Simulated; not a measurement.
# Fe2C2O6, PBE +U: a self-consistent calculation at fixed positions

Program: an electronic-structure code (development build), plane waves with its own PAW datasets. The cell matches entry 9015075 of the Crystallography Open Database, at 1.023 times its volume per atom.

## Input

Lengths are in Å, energies in eV and positions fractional. Keys for the starting density, mixing and convergence are left out.

```yaml
crystal:
  lattice:
    - [2.2910118, 1.32271173, 4.66463703]
    - [-2.2910118, 1.32271173, 4.66463703]
    - [0.0, -2.64543354, 4.66463703]
  atoms:
    - { symbol: Fe, position: [0.0, 0.0, 0.0], spin: 4.0 }
    - { symbol: Fe, position: [0.5, 0.5, 0.5], spin: -4.0 }
    - { symbol: C, position: [0.25, 0.25, 0.25] }
    - { symbol: C, position: [0.75, 0.75, 0.75] }
    - { symbol: O, position: [0.5287, 0.9713, 0.25] }
    - { symbol: O, position: [0.25, 0.5287, 0.9713] }
    - { symbol: O, position: [0.9713, 0.25, 0.5287] }
    - { symbol: O, position: [0.4713, 0.0287, 0.75] }
    - { symbol: O, position: [0.75, 0.4713, 0.0287] }
    - { symbol: O, position: [0.0287, 0.75, 0.4713] }
kpoints:
  mp_grid: { grid: [5, 5, 5], shift: [0.0, 0.0, 0.0] }
magnetization:
  spin_polarized: true
scf:
  occupations: { method: fermi_dirac }
hamiltonian:
  pseudopotentials: { kind: paw }
  xc: pbe
  hubbard:
    projectors: all-electron-ortho-atomic
    sites: [{ species: Fe, l: d, u_eff: 4.43 }]
basis:
  ecutwfc: 420
```

## Result

- Free energy: -12861.6859 eV per cell, -1286.1686 eV per atom (its zero depends on the PAW datasets)
- Energy extrapolated to zero smearing: -12861.6859 eV per cell
- Valence electrons: 76
- k-points at the start of the run: 63 (the crystal's symmetry wasn't imposed)
- Spin: collinear
- Total spin moment of the cell: about 0.0 μB

Electrons near each atom are the smooth valence density's integral over a sphere (radii in Å: Fe 1.40, C 1.06, O 0.95). The spheres may overlap, only waves up to 11 Å⁻¹ are summed, and the values aren't ionic charges. The spin moments are the program's own, from other spheres that don't overlap.

| Atom | Electrons | Spin moment, μB |
|---|---|---|
| Fe 1 | 15.83 | 3.37 |
| Fe 2 | 15.83 | -3.37 |
| C 3 | 6.10 | 0.00 |
| C 4 | 6.10 | 0.00 |
| O 5 | 6.06 | 0.00 |
| O 6 | 6.06 | 0.00 |
| O 7 | 6.06 | 0.00 |
| O 8 | 6.06 | 0.00 |
| O 9 | 6.06 | 0.00 |
| O 10 | 6.06 | 0.00 |

Long-wave Fourier components of the smooth valence density, as its integral over the cell times exp(-iG·r), in electrons:

| h k l | d, Å | Re | Im |
|---|---|---|---|
| 0 1 0 | 3.818 | 0.03 | 0.00 |
| 0 0 1 | 3.818 | -0.03 | 0.00 |
| 0 1 1 | 3.452 | 13.4 | 0.00 |
| 1 0 1 | 3.452 | 13.5 | 0.00 |
| 1 1 0 | 3.452 | 13.5 | 0.00 |
| 1 1 2 | 2.624 | 29.6 | 0.00 |
| 1 2 1 | 2.624 | 29.6 | 0.00 |
| 2 1 1 | 2.624 | 29.6 | 0.00 |
| 2 2 2 | 2.332 | -5.48 | 0.00 |
| 1 -1 0 | 2.291 | 12.4 | 0.00 |
| 0 1 -1 | 2.291 | 12.5 | 0.00 |
| 1 0 -1 | 2.291 | 12.4 | 0.00 |
| 2 1 2 | 2.287 | -0.19 | 0.00 |
| 2 2 1 | 2.287 | 0.19 | 0.00 |

This state isn't known to be the ground state.
